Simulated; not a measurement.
# As2Rb2H4O8, a composed functional: a self-consistent calculation at fixed positions

Program: an electronic-structure code (development build), plane waves with its own PAW datasets. The cell is a known structure type with other elements put in, then strained and with its atoms displaced. It was generated, and needn't be a real material.

## Input

Lengths are in Å, energies in eV and positions fractional. Keys for the starting density, mixing and convergence are left out.

```yaml
crystal:
  lattice:
    - [6.040787, 0.011618, 4.387718]
    - [-0.012409, 6.150102, 0.032615]
    - [-1.615166, 0.027118, 4.476152]
  atoms:
    - { symbol: As, position: [0.243495, 0.748535, 0.291126] }
    - { symbol: As, position: [0.758984, 0.252413, 0.703536] }
    - { symbol: Rb, position: [0.257577, 0.247427, 0.79356] }
    - { symbol: Rb, position: [0.735847, 0.741849, 0.210683] }
    - { symbol: H, position: [0.413932, 0.753032, 0.791181] }
    - { symbol: H, position: [0.581615, 0.248, 0.211829] }
    - { symbol: O, position: [0.39889, 0.747752, 0.993136] }
    - { symbol: O, position: [0.60218, 0.251644, 0.993633] }
    - { symbol: O, position: [0.341516, 0.75234, 0.519894] }
    - { symbol: O, position: [0.664509, 0.247672, 0.47593] }
    - { symbol: H, position: [0.00212, 0.499701, 0.492988] }
    - { symbol: H, position: [0.999823, 0.997738, 0.495211] }
    - { symbol: O, position: [0.132446, 0.548806, 0.285196] }
    - { symbol: O, position: [0.871309, 0.049443, 0.708397] }
    - { symbol: O, position: [0.868364, 0.450089, 0.715658] }
    - { symbol: O, position: [0.129196, 0.951304, 0.285344] }
kpoints:
  mp_grid: { grid: [3, 3, 4], shift: [0.0, 0.5, 0.0] }
magnetization:
  spin_polarized: false
scf:
  occupations: { method: gaussian, width: 0.0114 }
  lower_state_search: "off"
hamiltonian:
  pseudopotentials: { kind: paw }
  xc: { exchange: { rpbe: 0.54, slater: 0.46 }, correlation: pbesol }
basis:
  ecutwfc: 420
```

## Result

- Free energy: -20588.3777 eV per cell, -1286.7736 eV per atom (its zero depends on the PAW datasets)
- Energy extrapolated to zero smearing: -20588.3777 eV per cell
- Valence electrons: 100
- k-points at the start of the run: 19
- Spin: not polarised

Electrons near each atom are the smooth valence density's integral over a sphere (radii in Å: As 1.40, Rb 1.40, H 0.66, O 0.95). The spheres may overlap, only waves up to 11 Å⁻¹ are summed, and the values aren't ionic charges.

| Atom | Electrons |
|---|---|
| As 1 | 20.25 |
| As 2 | 20.62 |
| Rb 3 | 7.46 |
| Rb 4 | 7.46 |
| H 5 | 1.14 |
| H 6 | 0.95 |
| O 7 | 6.19 |
| O 8 | 6.16 |
| O 9 | 6.13 |
| O 10 | 6.19 |
| H 11 | 0.75 |
| H 12 | 0.78 |
| O 13 | 6.15 |
| O 14 | 6.12 |
| O 15 | 6.16 |
| O 16 | 6.10 |

Long-wave Fourier components of the smooth valence density, as its integral over the cell times exp(-iG·r), in electrons:

| h k l | d, Å | Re | Im |
|---|---|---|---|
| 1 0 0 | 7.171 | 0.87 | 0.08 |
| 0 1 0 | 6.150 | -0.48 | -0.07 |
| 1 -1 0 | 4.669 | -32.8 | 0.22 |
| 1 1 0 | 4.668 | 33.2 | -1.14 |
| 0 0 1 | 4.571 | -9.20 | 0.09 |
| 1 0 1 | 4.457 | -33.0 | -0.65 |
| 0 1 1 | 3.688 | 34.2 | 0.50 |
| 0 1 -1 | 3.649 | -34.9 | 0.04 |
| 1 1 1 | 3.627 | -5.63 | -0.01 |
| 1 -1 1 | 3.591 | 6.10 | -0.54 |
| 2 0 0 | 3.586 | -32.8 | 0.09 |
| 1 0 -1 | 3.445 | 15.6 | -0.69 |
| 2 0 1 | 3.302 | -14.3 | -0.18 |
| 2 -1 0 | 3.098 | 10.1 | -0.33 |

This state isn't known to be the ground state.
